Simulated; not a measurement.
# CoO3Y, PBE: a self-consistent calculation at fixed positions

Program: an electronic-structure code (development build), plane waves with its own PAW datasets. The cell is a known structure type with other elements put in, at an estimated volume. It was generated, and needn't be a real material.

## Input

Lengths are in Å, energies in eV and positions fractional. Keys for the starting density, mixing and convergence are left out.

```yaml
crystal:
  lattice:
    - [3.96891635, 0.0, 0.0]
    - [0.0, 3.96891635, 0.0]
    - [0.0, 0.0, 3.96891635]
  atoms:
    - { symbol: Co, position: [0.0, 0.0, 0.0], spin: 4.0 }
    - { symbol: O, position: [0.5, 0.0, 0.0] }
    - { symbol: O, position: [0.0, 0.5, 0.0] }
    - { symbol: O, position: [0.0, 0.0, 0.5] }
    - { symbol: "Y", position: [0.5, 0.5, 0.5] }
kpoints:
  mp_grid: { grid: [5, 5, 5], shift: [0.5, 0.5, 0.5] }
magnetization:
  spin_polarized: true
scf:
  occupations: { method: fermi_dirac, width: 0.0512 }
  lower_state_search: "off"
hamiltonian:
  pseudopotentials: { kind: paw }
  xc: pbe
basis:
  ecutwfc: 420
```

## Result

- Free energy: -10679.0874 eV per cell, -2135.8175 eV per atom (its zero depends on the PAW datasets)
- Energy extrapolated to zero smearing: -10679.0672 eV per cell
- Valence electrons: 46
- k-points at the start of the run: 10
- Spin: collinear
- Total spin moment of the cell: about 2.0 μB

Electrons near each atom are the smooth valence density's integral over a sphere (radii in Å: Co 1.39, O 0.95, Y 1.40). The spheres may overlap, only waves up to 11 Å⁻¹ are summed, and the values aren't ionic charges. The spin moments are the program's own, from other spheres that don't overlap.

| Atom | Electrons | Spin moment, μB |
|---|---|---|
| Co 1 | 17.12 | 1.74 |
| O 2 | 5.61 | 0.05 |
| O 3 | 5.61 | 0.05 |
| O 4 | 5.61 | 0.05 |
| Y 5 | 8.48 | 0.00 |

Long-wave Fourier components of the smooth valence density, as the integral over the cell of the density times exp(-iG·r), in electrons:

| h k l | d, Å | Re | Im |
|---|---|---|---|
| 0 0 1 | 3.969 | 12.4 | 0.00 |
| 0 1 0 | 3.969 | 12.4 | 0.00 |
| 1 0 0 | 3.969 | 12.4 | 0.00 |
| 0 1 1 | 2.806 | 12.5 | 0.00 |
| 0 1 -1 | 2.806 | 12.5 | 0.00 |
| 1 0 1 | 2.806 | 12.5 | 0.00 |
| 1 0 -1 | 2.806 | 12.5 | 0.00 |
| 1 1 0 | 2.806 | 12.5 | 0.00 |
| 1 -1 0 | 2.806 | 12.5 | 0.00 |
| 1 1 1 | 2.292 | -3.69 | 0.00 |
| 1 1 -1 | 2.292 | -3.69 | 0.00 |
| 1 -1 1 | 2.292 | -3.69 | 0.00 |
| 1 -1 -1 | 2.292 | -3.69 | 0.00 |
| 0 0 2 | 1.984 | 21.1 | 0.00 |

This state isn't known to be the ground state.
